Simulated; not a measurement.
# Pr2O4, r2SCAN: a self-consistent calculation at fixed positions

Program: an electronic-structure code (development build), plane waves with its own PAW datasets. The cell is a known structure type with other elements put in, at an estimated volume. It was generated, and needn't be a real material.

## Input

Lengths are in Å, energies in eV and positions fractional. Keys for the starting density, mixing and convergence are left out.

```yaml
crystal:
  lattice:
    - [2.65839725, 2.65839725, 0.0]
    - [-2.65839725, 2.65839725, 0.0]
    - [0.0, 0.0, 5.31679449]
  atoms:
    - { symbol: Pr, position: [0.0, 0.0, 0.0], spin: 1.0 }
    - { symbol: Pr, position: [0.5, 0.5, 0.5], spin: 1.0 }
    - { symbol: O, position: [0.5, 0.0, 0.25] }
    - { symbol: O, position: [0.0, 0.5, 0.75] }
    - { symbol: O, position: [0.5, 0.0, 0.75] }
    - { symbol: O, position: [0.0, 0.5, 0.25] }
kpoints:
  mp_grid: { grid: [5, 5, 4], shift: [0.5, 0.5, 0.0] }
magnetization:
  spin_polarized: true
scf:
  occupations: { method: fermi_dirac, width: 0.0123 }
hamiltonian:
  pseudopotentials: { kind: paw }
  xc: r2scan
basis:
  ecutwfc: 500
```

## Result

- Free energy: -16181.4816 eV per cell, -2696.9136 eV per atom (its zero depends on the PAW datasets)
- Energy extrapolated to zero smearing: -16181.4816 eV per cell
- Valence electrons: 50
- k-points at the start of the run: 51 (the crystal's symmetry wasn't imposed)
- Spin: collinear
- Total spin moment of the cell: about 2.0 μB

Electrons near each atom are the smooth valence density's integral over a sphere (radii in Å: Pr 1.40, O 0.95). The spheres may overlap, only waves up to 11 Å⁻¹ are summed, and the values aren't ionic charges. The spin moments are the program's own, from other spheres that don't overlap.

| Atom | Electrons | Spin moment, μB |
|---|---|---|
| Pr 1 | 10.60 | 1.14 |
| Pr 2 | 10.60 | 1.14 |
| O 3 | 5.75 | -0.10 |
| O 4 | 5.75 | -0.10 |
| O 5 | 5.75 | -0.10 |
| O 6 | 5.75 | -0.10 |

Long-wave Fourier components of the smooth valence density, as its integral over the cell times exp(-iG·r), in electrons:

| h k l | d, Å | Re | Im |
|---|---|---|---|
| 0 1 1 | 3.070 | 11.5 | 0.00 |
| 0 1 -1 | 3.070 | 11.5 | 0.00 |
| 1 0 1 | 3.070 | 11.5 | 0.00 |
| 1 0 -1 | 3.070 | 11.5 | 0.00 |
| 1 1 0 | 2.658 | -7.59 | 0.00 |
| 1 -1 0 | 2.658 | -7.62 | 0.00 |
| 0 0 2 | 2.658 | -7.59 | 0.00 |
| 0 2 0 | 1.880 | 14.8 | 0.00 |
| 2 0 0 | 1.880 | 14.8 | 0.00 |
| 1 1 2 | 1.880 | 14.8 | 0.00 |
| 1 1 -2 | 1.880 | 14.8 | 0.00 |
| 1 -1 2 | 1.880 | 14.8 | 0.00 |
| 1 -1 -2 | 1.880 | 14.8 | 0.00 |
| 1 2 1 | 1.603 | 1.60 | 0.00 |

This state isn't known to be the ground state. An open f shell has many self-consistent states, and a run often ends in a higher one.
